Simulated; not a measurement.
# RhHg6F2, a composed functional: a self-consistent calculation at fixed positions

Program: an electronic-structure code (development build), plane waves with its own PAW datasets. The cell is a known structure type with other elements put in, then strained and with its atoms displaced. It was generated, and needn't be a real material.

## Input

Lengths are in Å, energies in eV and positions fractional. Keys for the starting density, mixing and convergence are left out.

```yaml
crystal:
  lattice:
    - [6.088608, 0.001023, 0.029015]
    - [1.300805, 6.036559, 0.004153]
    - [0.065968, 1.230516, 6.049724]
  atoms:
    - { symbol: Rh, position: [0.976816, 0.009005, 0.973137] }
    - { symbol: Hg, position: [0.066052, 0.235905, 0.696376] }
    - { symbol: Hg, position: [0.916721, 0.757727, 0.332571] }
    - { symbol: F, position: [0.556341, 0.557165, 0.558843] }
    - { symbol: F, position: [0.488247, 0.439342, 0.442782] }
    - { symbol: Hg, position: [0.239778, 0.710609, 0.874928] }
    - { symbol: Hg, position: [0.792218, 0.319343, 0.087533] }
    - { symbol: Hg, position: [0.289726, 0.022444, 0.207509] }
    - { symbol: Hg, position: [0.706037, 0.942542, 0.779347] }
kpoints:
  mp_grid: { grid: [3, 3, 3], shift: [0.0, 0.5, 0.5] }
magnetization:
  spin_polarized: false
scf:
  occupations: { method: fermi_dirac, width: 0.0199 }
  lower_state_search: "off"
hamiltonian:
  pseudopotentials: { kind: paw }
  xc: { exchange: r2scan, correlation: pbe }
basis:
  ecutwfc: 500
```

## Result

- Free energy: -90975.8944 eV per cell, -10108.4327 eV per atom (its zero depends on the PAW datasets)
- Energy extrapolated to zero smearing: -90975.8910 eV per cell
- Valence electrons: 151
- k-points at the start of the run: 14
- Spin: not polarised

Electrons near each atom are the smooth valence density's integral over a sphere (radii in Å: Rh 1.40, Hg 1.40, F 0.96). The spheres may overlap, only waves up to 11 Å⁻¹ are summed, and the values aren't ionic charges.

| Atom | Electrons |
|---|---|
| Rh 1 | 17.81 |
| Hg 2 | 18.98 |
| Hg 3 | 18.59 |
| F 4 | 7.03 |
| F 5 | 7.03 |
| Hg 6 | 18.69 |
| Hg 7 | 18.78 |
| Hg 8 | 18.65 |
| Hg 9 | 18.84 |

Long-wave Fourier components of the smooth valence density, as its integral over the cell times exp(-iG·r), in electrons:

| h k l | d, Å | Re | Im |
|---|---|---|---|
| 0 0 1 | 6.050 | 23.5 | 7.50 |
| 1 0 0 | 5.950 | 30.2 | 4.96 |
| 0 1 0 | 5.916 | 27.4 | 3.89 |
| 0 1 1 | 4.726 | 23.3 | -1.20 |
| 1 1 0 | 4.726 | 23.5 | -8.48 |
| 1 0 -1 | 4.301 | 14.1 | -2.95 |
| 1 0 1 | 4.185 | 15.9 | 1.35 |
| 1 1 1 | 4.000 | 19.2 | -1.90 |
| 0 1 -1 | 3.863 | 19.5 | -6.81 |
| 1 -1 0 | 3.811 | 9.52 | 1.55 |
| 1 1 -1 | 3.499 | 29.4 | -9.55 |
| 1 -1 -1 | 3.460 | 26.5 | 2.36 |
| 1 -1 1 | 3.031 | -71.8 | 5.87 |
| 0 0 2 | 3.025 | -15.0 | 6.05 |

This state isn't known to be the ground state.
